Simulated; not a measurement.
# HfGeNi, r2SCAN +U: a self-consistent calculation at fixed positions

Program: an electronic-structure code (development build), plane waves with its own PAW datasets. The cell is disordered. It was generated, and needn't be a real material.

## Input

Lengths are in Å, energies in eV and positions fractional. Keys for the starting density, mixing and convergence are left out.

```yaml
crystal:
  lattice:
    - [3.861648, 0.229543, -0.26287]
    - [-0.610811, 3.692862, -0.093765]
    - [-0.192115, -0.235469, 3.579571]
  atoms:
    - { symbol: Hf, position: [0.057899, 0.605226, 0.711165] }
    - { symbol: Ge, position: [0.494623, 0.137397, 0.595093] }
    - { symbol: Ni, position: [0.868664, 0.102288, 0.153036] }
kpoints:
  mp_grid: { grid: [5, 5, 5], shift: [0.5, 0.0, 0.0] }
magnetization:
  spin_polarized: false
scf:
  occupations: { method: gaussian, width: 0.0445 }
  lower_state_search: "off"
hamiltonian:
  pseudopotentials: { kind: paw }
  xc: r2scan
  hubbard:
    projectors: all-electron-ortho-atomic
    sites: [{ species: Ni, l: d, u_eff: 4.44 }]
basis:
  ecutwfc: 500
```

## Result

- Free energy: -25879.1607 eV per cell, -8626.3869 eV per atom (its zero depends on the PAW datasets)
- Energy extrapolated to zero smearing: -25879.1594 eV per cell
- Valence electrons: 58
- k-points at the start of the run: 63
- Spin: not polarised

Electrons near each atom are the smooth valence density's integral over a sphere (radii in Å: Hf 1.40, Ge 1.40, Ni 1.38). The spheres may overlap, only waves up to 11 Å⁻¹ are summed, and the values aren't ionic charges.

| Atom | Electrons |
|---|---|
| Hf 1 | 24.11 |
| Ge 2 | 13.43 |
| Ni 3 | 18.04 |

Eigenvalues of the Hubbard occupation matrices (for one spin):

- Ni 3 3d: 0.87 0.89 0.90 0.93 0.94

Long-wave Fourier components of the smooth valence density, as the integral over the cell of the density times exp(-iG·r), in electrons:

| h k l | d, Å | Re | Im |
|---|---|---|---|
| 1 0 0 | 3.822 | 17.9 | 3.69 |
| 0 1 0 | 3.708 | 3.55 | -5.23 |
| 0 0 1 | 3.548 | -5.03 | 12.5 |
| 1 -1 0 | 2.827 | -20.4 | 1.03 |
| 1 0 -1 | 2.794 | -4.78 | 4.92 |
| 0 1 -1 | 2.694 | 16.2 | 16.3 |
| 1 1 0 | 2.522 | -1.44 | 21.6 |
| 0 1 1 | 2.450 | -7.33 | -17.4 |
| 1 0 1 | 2.442 | 21.1 | 8.61 |
| 1 -1 -1 | 2.240 | -8.85 | 29.1 |
| 1 1 -1 | 2.222 | 25.3 | 12.7 |
| 1 -1 1 | 2.183 | 24.3 | -3.74 |
| 1 1 1 | 1.921 | 0.01 | -22.3 |
| 2 0 0 | 1.911 | 14.8 | 2.89 |

This state isn't known to be the ground state. Spin polarisation was switched off, and a magnetic state may lie much lower.
